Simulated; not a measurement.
# Pt4Si2, PBE: a self-consistent calculation at fixed positions

Program: an electronic-structure code (development build), plane waves with its own PAW datasets. The cell is strained, with displaced atoms. It was generated, and needn't be a real material.

## Input

Lengths are in Å, energies in eV and positions fractional. Keys for the starting density, mixing and convergence are left out.

```yaml
crystal:
  lattice:
    - [-1.96915, 1.964746, 2.96927]
    - [3.940848, 0.007448, -0.003244]
    - [1.984046, 5.924919, -2.979721]
  atoms:
    - { symbol: Pt, position: [0.083305, 0.189969, 0.604659] }
    - { symbol: Pt, position: [0.605463, 0.263015, 0.124671] }
    - { symbol: Pt, position: [0.3947, 0.769367, 0.844398] }
    - { symbol: Pt, position: [0.910761, 0.807603, 0.375593] }
    - { symbol: Si, position: [0.97889, 0.013144, 0.012593] }
    - { symbol: Si, position: [0.487209, 0.010905, 0.502784] }
kpoints:
  mp_grid: { grid: [5, 6, 3], shift: [0.5, 0.0, 0.0] }
magnetization:
  spin_polarized: false
scf:
  occupations: { method: fermi_dirac }
  lower_state_search: "off"
hamiltonian:
  pseudopotentials: { kind: paw }
  xc: pbe
basis:
  ecutwfc: 420
```

## Result

- Free energy: -51366.0785 eV per cell, -8561.0131 eV per atom (its zero depends on the PAW datasets)
- Energy extrapolated to zero smearing: -51366.0458 eV per cell
- Valence electrons: 80
- k-points at the start of the run: 46
- Spin: not polarised

Electrons near each atom are the smooth valence density's integral over a sphere (radii in Å: Pt 1.40, Si 1.40). The spheres may overlap, only waves up to 11 Å⁻¹ are summed, and the values aren't ionic charges.

| Atom | Electrons |
|---|---|
| Pt 1 | 17.47 |
| Pt 2 | 17.21 |
| Pt 3 | 17.23 |
| Pt 4 | 17.45 |
| Si 5 | 3.99 |
| Si 6 | 4.61 |

Long-wave Fourier components of the smooth valence density, as the integral over the cell of the density times exp(-iG·r), in electrons:

| h k l | d, Å | Re | Im |
|---|---|---|---|
| 0 0 1 | 6.580 | -3.77 | 0.31 |
| 1 0 0 | 3.536 | 1.65 | 0.48 |
| 0 1 1 | 3.382 | -10.1 | 0.56 |
| 1 -1 0 | 3.375 | 3.89 | -1.24 |
| 0 0 2 | 3.290 | 1.29 | -0.75 |
| 1 -1 -1 | 3.286 | 2.67 | 0.86 |
| 1 0 1 | 3.282 | -5.19 | -0.49 |
| 0 1 0 | 3.281 | 11.6 | -0.18 |
| 1 0 -1 | 2.970 | -39.9 | 3.38 |
| 0 1 2 | 2.793 | -35.7 | -4.56 |
| 1 -1 1 | 2.783 | -38.1 | -5.22 |
| 1 -1 -2 | 2.639 | 7.13 | -0.36 |
| 0 1 -1 | 2.631 | -2.27 | -1.98 |
| 1 0 2 | 2.566 | 6.35 | 1.59 |

This state isn't known to be the ground state.
